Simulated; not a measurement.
# SnF2N2H4, BLYP: a self-consistent calculation at fixed positions

Program: an electronic-structure code (development build), plane waves with its own PAW datasets. The cell is a slab in vacuum. It was generated, and needn't be a real material.

## Input

Lengths are in Å, energies in eV and positions fractional. Keys for the starting density, mixing and convergence are left out.

```yaml
crystal:
  lattice:
    - [5.261071, 0.0, 0.0]
    - [-1.752919, 6.729799, 0.0]
    - [0.0, 0.0, 18.92266633]
  atoms:
    - { symbol: Sn, position: [0.086271, 0.291023, 0.55080326] }
    - { symbol: F, position: [0.828162, 0.432314, 0.50681023] }
    - { symbol: F, position: [0.280602, 0.8518, 0.47812848] }
    - { symbol: "N", position: [0.854123, 0.005992, 0.53583188] }
    - { symbol: "N", position: [0.253662, 0.251474, 0.45522267] }
    - { symbol: H, position: [0.639263, 0.013192, 0.53316946] }
    - { symbol: H, position: [0.440965, 0.246304, 0.45673369] }
    - { symbol: H, position: [0.788172, 0.601788, 0.44919674] }
    - { symbol: H, position: [0.322035, 0.665082, 0.54772602] }
kpoints:
  mp_grid: { grid: [4, 3, 1], shift: [0.5, 0.5, 0.0] }
magnetization:
  spin_polarized: false
scf:
  occupations: { method: fermi_dirac }
  lower_state_search: "off"
hamiltonian:
  pseudopotentials: { kind: paw }
  xc: blyp
efield:
  axis: 3
  dipole_correction: true
basis:
  ecutwfc: 420
```

## Result

- Free energy: -8484.9407 eV per cell, -942.7712 eV per atom (its zero depends on the PAW datasets)
- Energy extrapolated to zero smearing: -8484.8408 eV per cell
- Valence electrons: 42
- k-points at the start of the run: 6
- Spin: not polarised

Electrons near each atom are the smooth valence density's integral over a sphere (radii in Å: Sn 1.40, F 0.96, N 1.02, H 0.66). The spheres may overlap, only waves up to 11 Å⁻¹ are summed, and the values aren't ionic charges.

| Atom | Electrons |
|---|---|
| Sn 1 | 12.39 |
| F 2 | 6.63 |
| F 3 | 6.47 |
| N 4 | 4.63 |
| N 5 | 4.77 |
| H 6 | 0.76 |
| H 7 | 1.00 |
| H 8 | 0.32 |
| H 9 | 0.40 |

Long-wave Fourier components of the smooth valence density, as its integral over the cell times exp(-iG·r), in electrons:

| h k l | d, Å | Re | Im |
|---|---|---|---|
| 0 0 1 | 18.923 | -40.3 | 3.21 |
| 0 0 2 | 9.461 | 35.4 | -5.76 |
| 0 1 0 | 6.730 | -0.62 | -13.4 |
| 0 1 1 | 6.341 | 3.43 | 12.0 |
| 0 1 -1 | 6.341 | -2.27 | 13.1 |
| 0 0 3 | 6.308 | -28.5 | 7.23 |
| 0 1 2 | 5.484 | -5.75 | -9.13 |
| 0 1 -2 | 5.484 | 4.76 | -11.0 |
| 1 0 0 | 5.091 | 12.6 | -7.14 |
| 1 0 1 | 4.916 | -13.2 | 10.4 |
| 1 0 -1 | 4.916 | -10.7 | 2.83 |
| 0 0 4 | 4.731 | 20.6 | -7.52 |
| 1 -1 0 | 4.665 | -1.44 | 6.95 |
| 0 1 3 | 4.602 | 7.33 | 5.32 |

This state isn't known to be the ground state.
